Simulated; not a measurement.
# F4Mn2, PBE0: a self-consistent calculation at fixed positions

Program: an electronic-structure code (development build), plane waves with its own PAW datasets. The cell is a known structure type with other elements put in, at an estimated volume. It was generated, and needn't be a real material.

## Input

Lengths are in Å, energies in eV and positions fractional. Keys for the starting density, mixing and convergence are left out.

```yaml
crystal:
  lattice:
    - [4.818908, 0.0, 0.0]
    - [0.0, 4.818908, 0.0]
    - [0.0, 0.0, 3.245715]
  atoms:
    - { symbol: F, position: [0.305, 0.305, 0.0] }
    - { symbol: F, position: [0.195, 0.805, 0.5] }
    - { symbol: F, position: [0.695, 0.695, 0.0] }
    - { symbol: F, position: [0.805, 0.195, 0.5] }
    - { symbol: Mn, position: [0.0, 0.0, 0.0], spin: 4.5 }
    - { symbol: Mn, position: [0.5, 0.5, 0.5], spin: -4.5 }
kpoints:
  mp_grid: { grid: [2, 2, 3], shift: [0, 0, 0] }
magnetization:
  spin_polarized: true
scf:
  occupations: { method: fermi_dirac }
hamiltonian:
  pseudopotentials: { kind: paw }
  xc: pbe0
basis:
  ecutwfc: 420
```

## Result

The hybrid ran on the mesh above. Its free energy and density were then corrected to a 4×4×6 mesh, by adding the change that a PBE run showed between the two meshes.

- Free energy: -11035.3827 eV per cell, -1839.2305 eV per atom (its zero depends on the PAW datasets)
- Valence electrons: 58
- k-points at the start of the run: 6
- Spin: collinear
- Total spin moment of the cell: about 0.0 μB

Electrons near each atom are the smooth valence density's integral over a sphere (radii in Å: F 0.96, Mn 1.40). The spheres may overlap, only waves up to 11 Å⁻¹ are summed, and the values aren't ionic charges. The spin moments are the program's own, from other spheres that don't overlap.

| Atom | Electrons | Spin moment, μB |
|---|---|---|
| F 1 | 6.79 | -0.03 |
| F 2 | 6.79 | 0.03 |
| F 3 | 6.79 | -0.03 |
| F 4 | 6.79 | 0.03 |
| Mn 5 | 14.19 | 4.23 |
| Mn 6 | 14.19 | -4.23 |

Long-wave Fourier components of the smooth valence density, as its integral over the cell times exp(-iG·r), in electrons:

| h k l | d, Å | Re | Im |
|---|---|---|---|
| 1 1 0 | 3.408 | 24.7 | 0.00 |
| 1 -1 0 | 3.408 | 24.7 | 0.00 |
| 0 1 1 | 2.692 | 12.3 | 0.00 |
| 0 1 -1 | 2.692 | 12.3 | 0.00 |
| 1 0 1 | 2.692 | 12.3 | 0.00 |
| 1 0 -1 | 2.692 | 12.3 | 0.00 |
| 0 2 0 | 2.409 | 3.28 | 0.00 |
| 2 0 0 | 2.409 | 3.28 | 0.00 |
| 1 1 1 | 2.350 | -16.7 | 0.00 |
| 1 1 -1 | 2.350 | -16.7 | 0.00 |
| 1 -1 1 | 2.350 | 16.7 | 0.00 |
| 1 -1 -1 | 2.350 | 16.7 | 0.00 |
| 1 2 0 | 2.155 | 10.4 | 0.00 |
| 1 -2 0 | 2.155 | -10.4 | 0.00 |

This state isn't known to be the ground state.
